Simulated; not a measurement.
# Yb3Au3In3, revPBE: a self-consistent calculation at fixed positions

Program: an electronic-structure code (development build), plane waves with its own PAW datasets. The cell is a slab in vacuum. It was generated, and needn't be a real material.

## Input

Lengths are in Å, energies in eV and positions fractional. Keys for the starting density, mixing and convergence are left out.

```yaml
crystal:
  lattice:
    - [7.739953, 0.0, 0.0]
    - [3.637621, -6.658241, 0.0]
    - [0.0, 0.0, 11.707143]
  atoms:
    - { symbol: Yb, position: [0.585105, 0.395285, 0.26415] }
    - { symbol: Yb, position: [0.994464, 0.586357, 0.265253] }
    - { symbol: Yb, position: [0.396122, 0.984788, 0.26275] }
    - { symbol: Au, position: [0.98975, 0.998273, 0.263815] }
    - { symbol: Au, position: [0.318879, 0.336323, 0.087619] }
    - { symbol: Au, position: [0.662261, 0.656589, 0.086154] }
    - { symbol: In, position: [0.244601, 0.741361, 0.092076] }
    - { symbol: In, position: [0.994529, 0.259476, 0.084293] }
    - { symbol: In, position: [0.745602, 0.987135, 0.085646] }
kpoints:
  mp_grid: { grid: [3, 3, 1], shift: [0.0, 0.0, 0.0] }
magnetization:
  spin_polarized: false
scf:
  occupations: { method: fermi_dirac }
  lower_state_search: "off"
hamiltonian:
  pseudopotentials: { kind: paw }
  xc: revpbe
basis:
  ecutwfc: 420
```

## Result

- Free energy: -97701.6303 eV per cell, -10855.7367 eV per atom (its zero depends on the PAW datasets)
- Energy extrapolated to zero smearing: -97701.4289 eV per cell
- Valence electrons: 168
- k-points at the start of the run: 5
- Spin: not polarised

Electrons near each atom are the smooth valence density's integral over a sphere (radii in Å: Yb 1.40, Au 1.40, In 1.40). The spheres may overlap, only waves up to 11 Å⁻¹ are summed, and the values aren't ionic charges.

| Atom | Electrons |
|---|---|
| Yb 1 | 21.96 |
| Yb 2 | 21.97 |
| Yb 3 | 21.96 |
| Au 4 | 17.85 |
| Au 5 | 17.80 |
| Au 6 | 17.80 |
| In 7 | 11.40 |
| In 8 | 11.39 |
| In 9 | 11.37 |

Long-wave Fourier components of the smooth valence density, as its integral over the cell times exp(-iG·r), in electrons:

| h k l | d, Å | Re | Im |
|---|---|---|---|
| 0 0 1 | 11.707 | 55.7 | -126 |
| 1 0 0 | 6.792 | -1.80 | -0.84 |
| 0 1 0 | 6.658 | -5.26 | 0.72 |
| 1 1 0 | 6.590 | -3.16 | -0.69 |
| 1 0 1 | 5.875 | -5.60 | -0.48 |
| 1 0 -1 | 5.875 | -3.48 | -0.05 |
| 0 0 2 | 5.854 | -48.8 | -45.1 |
| 0 1 1 | 5.788 | -6.14 | 1.52 |
| 0 1 -1 | 5.788 | -7.71 | -1.25 |
| 1 1 1 | 5.742 | -6.72 | -1.06 |
| 1 1 -1 | 5.742 | -6.18 | -0.29 |
| 1 0 2 | 4.434 | -4.94 | 5.98 |
| 1 0 -2 | 4.434 | -2.76 | -3.97 |
| 0 1 2 | 4.396 | -5.07 | 6.01 |

This state isn't known to be the ground state.
